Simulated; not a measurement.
# Sm2Y2In4, r2SCAN: a self-consistent calculation at fixed positions

Program: an electronic-structure code (development build), plane waves with its own PAW datasets. The cell is a known structure type with other elements put in, at an estimated volume. It was generated, and needn't be a real material.

## Input

Lengths are in Å, energies in eV and positions fractional. Keys for the starting density, mixing and convergence are left out.

```yaml
crystal:
  lattice:
    - [4.55304118, 0.0, 0.0]
    - [2.27652059, -5.49715989, 0.0]
    - [0.0, 0.0, -7.702355]
  atoms:
    - { symbol: Sm, position: [0.78756, 0.42488, 0.75] }
    - { symbol: Sm, position: [0.21244, 0.57512, 0.25] }
    - { symbol: "Y", position: [0.06858, 0.86284, 0.75] }
    - { symbol: "Y", position: [0.93142, 0.13716, 0.25] }
    - { symbol: In, position: [0.35706, 0.28588, 0.95022] }
    - { symbol: In, position: [0.64294, 0.71412, 0.45022] }
    - { symbol: In, position: [0.64294, 0.71412, 0.04978] }
    - { symbol: In, position: [0.35706, 0.28588, 0.54978] }
kpoints:
  mp_grid: { grid: [4, 4, 3], shift: [0.0, 0.0, 0.0] }
magnetization:
  spin_polarized: false
scf:
  occupations: { method: fermi_dirac }
  lower_state_search: standard
hamiltonian:
  pseudopotentials: { kind: paw }
  xc: r2scan
basis:
  ecutwfc: 500
```

## Result

- Free energy: -46673.1911 eV per cell, -5834.1489 eV per atom (its zero depends on the PAW datasets)
- Energy extrapolated to zero smearing: -46673.0027 eV per cell
- Valence electrons: 106
- k-points at the start of the run: 26 (the crystal's symmetry wasn't imposed)
- Spin: not polarised

Electrons near each atom are the smooth valence density's integral over a sphere (radii in Å: Sm 1.40, Y 1.40, In 1.40). The spheres may overlap, only waves up to 11 Å⁻¹ are summed, and the values aren't ionic charges.

| Atom | Electrons |
|---|---|
| Sm 1 | 14.12 |
| Sm 2 | 14.12 |
| Y 3 | 8.85 |
| Y 4 | 8.85 |
| In 5 | 11.71 |
| In 6 | 11.71 |
| In 7 | 11.72 |
| In 8 | 11.72 |

Long-wave Fourier components of the smooth valence density, as its integral over the cell times exp(-iG·r), in electrons:

| h k l | d, Å | Re | Im |
|---|---|---|---|
| 0 1 0 | 5.497 | -21.8 | 0.00 |
| 0 1 1 | 4.474 | 11.2 | 0.02 |
| 0 1 -1 | 4.474 | -11.2 | 0.02 |
| 1 0 0 | 4.207 | -5.74 | 0.00 |
| 1 1 0 | 4.207 | -5.74 | 0.00 |
| 0 0 2 | 3.851 | -4.97 | -0.06 |
| 1 0 1 | 3.692 | -6.22 | 0.00 |
| 1 0 -1 | 3.692 | 6.22 | 0.00 |
| 1 1 1 | 3.692 | 6.22 | 0.00 |
| 1 1 -1 | 3.692 | -6.22 | 0.00 |
| 0 1 2 | 3.154 | 3.28 | 0.02 |
| 0 1 -2 | 3.154 | 3.28 | -0.02 |
| 1 2 0 | 2.855 | 18.0 | 0.00 |
| 1 -1 0 | 2.855 | 18.0 | 0.00 |

This state isn't known to be the ground state.
